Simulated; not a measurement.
# Pd2Si2Tm, a composed functional: a self-consistent calculation at fixed positions

Program: an electronic-structure code (development build), plane waves with its own PAW datasets. The cell is a known structure type with other elements put in, at an estimated volume. It was generated, and needn't be a real material.

## Input

Lengths are in Å, energies in eV and positions fractional. Keys for the starting density, mixing and convergence are left out.

```yaml
crystal:
  lattice:
    - [0.0, 4.1274973, 0.0]
    - [4.1274973, 0.0, 0.0]
    - [2.06374915, 2.06374915, -4.93911984]
  atoms:
    - { symbol: Pd, position: [0.75, 0.25, 0.5] }
    - { symbol: Pd, position: [0.25, 0.75, 0.5] }
    - { symbol: Si, position: [0.37, 0.37, 0.26] }
    - { symbol: Si, position: [0.63, 0.63, 0.74] }
    - { symbol: Tm, position: [0.0, 0.0, 0.0] }
kpoints:
  mp_grid: { grid: [5, 5, 4], shift: [0.0, 0.0, 0.0] }
magnetization:
  spin_polarized: false
scf:
  occupations: { method: fermi_dirac, width: 0.0208 }
  lower_state_search: "off"
hamiltonian:
  pseudopotentials: { kind: paw }
  xc:
    exchange: { pbe: { weight: 1.0, kappa: 0.571, mu: 0.2224 } }
    correlation: pbe
basis:
  ecutwfc: 420
```

## Result

- Free energy: -28115.8263 eV per cell, -5623.1653 eV per atom (its zero depends on the PAW datasets)
- Energy extrapolated to zero smearing: -28115.8132 eV per cell
- Valence electrons: 67
- k-points at the start of the run: 33
- Spin: not polarised

Electrons near each atom are the smooth valence density's integral over a sphere (radii in Å: Pd 1.40, Si 1.40, Tm 1.40). The spheres may overlap, only waves up to 11 Å⁻¹ are summed, and the values aren't ionic charges.

| Atom | Electrons |
|---|---|
| Pd 1 | 17.73 |
| Pd 2 | 17.73 |
| Si 3 | 3.81 |
| Si 4 | 3.81 |
| Tm 5 | 20.83 |

Long-wave Fourier components of the smooth valence density, as its integral over the cell times exp(-iG·r), in electrons:

| h k l | d, Å | Re | Im |
|---|---|---|---|
| 0 0 1 | 4.939 | -11.1 | 0.00 |
| 0 1 0 | 3.808 | 15.3 | 0.00 |
| 0 1 1 | 3.808 | 15.3 | 0.00 |
| 1 0 0 | 3.808 | 15.3 | 0.00 |
| 1 0 1 | 3.808 | 15.3 | 0.00 |
| 1 1 1 | 2.919 | -5.31 | 0.00 |
| 1 -1 0 | 2.919 | -5.31 | 0.00 |
| 0 1 -1 | 2.574 | 15.3 | 0.00 |
| 1 0 -1 | 2.574 | 15.3 | 0.00 |
| 0 1 2 | 2.574 | 15.3 | 0.00 |
| 1 0 2 | 2.574 | 15.3 | 0.00 |
| 1 1 0 | 2.513 | 33.7 | 0.00 |
| 1 1 2 | 2.513 | 33.7 | 0.00 |
| 1 -1 1 | 2.513 | 33.7 | 0.00 |

This state isn't known to be the ground state.
